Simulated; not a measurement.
# Ga2CdS4Mo2Zn2O8, PBE: a self-consistent calculation at fixed positions

Program: an electronic-structure code (development build), plane waves with its own PAW datasets. The cell is a stack of two films. It was generated, and needn't be a real material.

## Input

Lengths are in Å, energies in eV and positions fractional. Keys for the starting density, mixing and convergence are left out.

```yaml
crystal:
  lattice:
    - [5.368888, -0.02259, 0.020772]
    - [0.024407, -5.859525, -0.18473]
    - [0.04255, 0.350237, 11.009509]
  atoms:
    - { symbol: Ga, position: [0.188194, 0.50985, 0.068121] }
    - { symbol: Ga, position: [0.203724, 0.000522, 0.306674] }
    - { symbol: Cd, position: [0.702708, 0.01007, 0.069926] }
    - { symbol: S, position: [0.476284, 0.754476, 0.421371] }
    - { symbol: S, position: [0.960906, 0.736544, 0.200774] }
    - { symbol: S, position: [0.923981, 0.25235, 0.425424] }
    - { symbol: S, position: [0.452816, 0.281981, 0.201717] }
    - { symbol: Mo, position: [0.625999, 0.87796, 0.580152] }
    - { symbol: Mo, position: [0.116405, 0.243641, 0.580916] }
    - { symbol: Zn, position: [0.149956, 0.748772, 0.791424] }
    - { symbol: Zn, position: [0.64005, 0.368943, 0.79295] }
    - { symbol: O, position: [0.78118, 0.674954, 0.688805] }
    - { symbol: O, position: [0.475648, 0.664801, 0.887305] }
    - { symbol: O, position: [0.969303, 0.424673, 0.895536] }
    - { symbol: O, position: [0.290776, 0.435897, 0.68165] }
    - { symbol: O, position: [0.943302, 0.949968, 0.902208] }
    - { symbol: O, position: [0.312679, 0.955882, 0.667028] }
    - { symbol: O, position: [0.8329, 0.163511, 0.671314] }
    - { symbol: O, position: [0.428003, 0.175089, 0.905193] }
kpoints:
  mp_grid: { grid: [4, 3, 2], shift: [0.0, 0.5, 0.0] }
magnetization:
  spin_polarized: false
scf:
  occupations: { method: fermi_dirac }
  lower_state_search: "off"
hamiltonian:
  pseudopotentials: { kind: paw }
  xc: pbe
basis:
  ecutwfc: 420
```

## Result

- Free energy: -40506.2909 eV per cell, -2131.9100 eV per atom (its zero depends on the PAW datasets)
- Energy extrapolated to zero smearing: -40506.0406 eV per cell
- Valence electrons: 170
- k-points at the start of the run: 14
- Spin: not polarised

Electrons near each atom are the smooth valence density's integral over a sphere (radii in Å: Ga 1.40, Cd 1.40, S 1.32, Mo 1.40, Zn 1.40, O 0.95). The spheres may overlap, only waves up to 11 Å⁻¹ are summed, and the values aren't ionic charges.

| Atom | Electrons |
|---|---|
| Ga 1 | 11.70 |
| Ga 2 | 11.99 |
| Cd 3 | 18.58 |
| S 4 | 5.66 |
| S 5 | 5.33 |
| S 6 | 5.72 |
| S 7 | 5.24 |
| Mo 8 | 13.04 |
| Mo 9 | 13.45 |
| Zn 10 | 11.25 |
| Zn 11 | 11.28 |
| O 12 | 5.53 |
| O 13 | 5.38 |
| O 14 | 5.36 |
| O 15 | 5.64 |
| O 16 | 5.38 |
| O 17 | 5.60 |
| O 18 | 5.67 |
| O 19 | 5.32 |

Long-wave Fourier components of the smooth valence density, as its integral over the cell times exp(-iG·r), in electrons:

| h k l | d, Å | Re | Im |
|---|---|---|---|
| 0 0 1 | 10.993 | 9.43 | 29.4 |
| 0 1 0 | 5.851 | 18.4 | -2.56 |
| 0 0 2 | 5.496 | -5.65 | -16.5 |
| 1 0 0 | 5.369 | 2.38 | -3.79 |
| 0 1 -1 | 5.306 | -8.12 | 17.7 |
| 0 1 1 | 5.034 | -9.16 | -12.0 |
| 1 0 1 | 4.840 | -8.12 | 5.21 |
| 1 0 -1 | 4.809 | 4.60 | 9.72 |
| 0 1 -2 | 4.139 | 12.0 | 2.65 |
| 1 1 0 | 3.973 | -4.03 | 11.0 |
| 1 -1 0 | 3.938 | -5.85 | 17.8 |
| 0 1 2 | 3.885 | 3.56 | -13.2 |
| 1 0 2 | 3.856 | 7.51 | 12.9 |
| 1 0 -2 | 3.825 | -11.6 | 10.2 |

This state isn't known to be the ground state.
